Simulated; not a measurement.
# Cd2Cl4, PBE: a self-consistent calculation at fixed positions

Program: an electronic-structure code (development build), plane waves with its own PAW datasets. The cell is disordered. It was generated, and needn't be a real material.

## Input

Lengths are in Å, energies in eV and positions fractional. Keys for the starting density, mixing and convergence are left out.

```yaml
crystal:
  lattice:
    - [5.290411, -0.185338, 0.895198]
    - [0.273976, 5.633013, 1.200999]
    - [0.375312, 0.914481, 5.654826]
  atoms:
    - { symbol: Cd, position: [0.363424, 0.338488, 0.67415] }
    - { symbol: Cd, position: [0.103665, 0.745466, 0.960403] }
    - { symbol: Cl, position: [0.586283, 0.440957, 0.086971] }
    - { symbol: Cl, position: [0.894147, 0.670262, 0.531024] }
    - { symbol: Cl, position: [0.467987, 0.935513, 0.21019] }
    - { symbol: Cl, position: [0.908477, 0.15945, 0.520832] }
kpoints:
  mp_grid: { grid: [4, 4, 4], shift: [0.0, 0.0, 0.5] }
magnetization:
  spin_polarized: false
scf:
  occupations: { method: gaussian, width: 0.194 }
  lower_state_search: "off"
hamiltonian:
  pseudopotentials: { kind: paw }
  xc: pbe
basis:
  ecutwfc: 420
```

## Result

- Free energy: -20827.9027 eV per cell, -3471.3171 eV per atom (its zero depends on the PAW datasets)
- Energy extrapolated to zero smearing: -20827.8688 eV per cell
- Valence electrons: 68
- k-points at the start of the run: 32
- Spin: not polarised

Electrons near each atom are the smooth valence density's integral over a sphere (radii in Å: Cd 1.40, Cl 1.28). The spheres may overlap, only waves up to 11 Å⁻¹ are summed, and the values aren't ionic charges.

| Atom | Electrons |
|---|---|
| Cd 1 | 18.32 |
| Cd 2 | 18.33 |
| Cl 3 | 6.07 |
| Cl 4 | 6.05 |
| Cl 5 | 6.07 |
| Cl 6 | 6.04 |

Long-wave Fourier components of the smooth valence density, as its integral over the cell times exp(-iG·r), in electrons:

| h k l | d, Å | Re | Im |
|---|---|---|---|
| 0 1 0 | 5.367 | -9.25 | 2.99 |
| 1 0 0 | 5.230 | 1.17 | -15.0 |
| 0 0 1 | 5.215 | 3.86 | 12.7 |
| 0 1 1 | 4.685 | 9.35 | 11.0 |
| 1 0 1 | 4.184 | 16.5 | -5.35 |
| 1 1 1 | 3.820 | -5.44 | 3.32 |
| 1 -1 0 | 3.817 | 4.47 | -16.8 |
| 1 1 0 | 3.679 | 4.98 | 23.1 |
| 1 0 -1 | 3.342 | -6.30 | -7.56 |
| 1 -1 -1 | 3.232 | -18.4 | -24.7 |
| 0 1 -1 | 3.204 | -7.02 | 26.4 |
| 1 -1 1 | 2.947 | -9.81 | 0.59 |
| 0 2 1 | 2.842 | -10.1 | -10.2 |
| 0 1 2 | 2.774 | -14.9 | 22.5 |

This state isn't known to be the ground state.
